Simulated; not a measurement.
# Li4H4Rh, PBE: a self-consistent calculation at fixed positions

Program: an electronic-structure code (development build), plane waves with its own PAW datasets. The cell is a slab in vacuum. It was generated, and needn't be a real material.

## Input

Lengths are in Å, energies in eV and positions fractional. Keys for the starting density, mixing and convergence are left out.

```yaml
crystal:
  lattice:
    - [4.986756, 0.0, 0.0]
    - [-1.619172, 3.792852, 0.0]
    - [0.0, 0.0, 17.383381]
  atoms:
    - { symbol: Li, position: [0.562054, 0.505445, 0.173386] }
    - { symbol: Li, position: [0.195539, 0.793457, 0.229491] }
    - { symbol: Li, position: [0.402321, 0.948334, 0.08043] }
    - { symbol: Li, position: [0.845645, 0.678596, 0.023219] }
    - { symbol: H, position: [0.374452, 0.411587, 0.066162] }
    - { symbol: H, position: [0.803385, 0.119238, 0.047119] }
    - { symbol: H, position: [0.655988, 0.033901, 0.197034] }
    - { symbol: H, position: [0.246045, 0.318127, 0.215326] }
    - { symbol: Rh, position: [0.0138, 0.204533, 0.133006] }
kpoints:
  mp_grid: { grid: [4, 5, 1], shift: [0.5, 0.0, 0.0] }
magnetization:
  spin_polarized: false
scf:
  occupations: { method: fermi_dirac }
  lower_state_search: "off"
hamiltonian:
  pseudopotentials: { kind: paw }
  xc: pbe
basis:
  ecutwfc: 420
```

## Result

- Free energy: -7286.7223 eV per cell, -809.6358 eV per atom (its zero depends on the PAW datasets)
- Energy extrapolated to zero smearing: -7286.6846 eV per cell
- Valence electrons: 33
- k-points at the start of the run: 10
- Spin: not polarised

Electrons near each atom are the smooth valence density's integral over a sphere (radii in Å: Li 1.40, H 0.66, Rh 1.40). The spheres may overlap, only waves up to 11 Å⁻¹ are summed, and the values aren't ionic charges.

| Atom | Electrons |
|---|---|
| Li 1 | 2.93 |
| Li 2 | 2.57 |
| Li 3 | 2.75 |
| Li 4 | 2.51 |
| H 5 | 0.60 |
| H 6 | 0.66 |
| H 7 | 0.60 |
| H 8 | 0.68 |
| Rh 9 | 16.19 |

Long-wave Fourier components of the smooth valence density, as its integral over the cell times exp(-iG·r), in electrons:

| h k l | d, Å | Re | Im |
|---|---|---|---|
| 0 0 1 | 17.383 | 20.9 | -22.4 |
| 0 0 2 | 8.692 | -1.98 | -24.6 |
| 0 0 3 | 5.795 | -13.8 | -10.3 |
| 1 0 0 | 4.586 | 11.1 | -1.86 |
| 1 0 1 | 4.435 | 4.77 | -7.50 |
| 1 0 -1 | 4.435 | 10.2 | 7.94 |
| 0 0 4 | 4.346 | -10.4 | 2.50 |
| 1 0 2 | 4.056 | -1.95 | -6.85 |
| 1 0 -2 | 4.056 | 0.99 | 13.0 |
| 0 1 0 | 3.793 | 3.50 | -9.59 |
| 1 -1 0 | 3.729 | 4.54 | 9.34 |
| 0 1 1 | 3.706 | -5.07 | -8.95 |
| 0 1 -1 | 3.706 | 9.94 | -4.05 |
| 1 -1 1 | 3.646 | 10.7 | 3.10 |

This state isn't known to be the ground state.
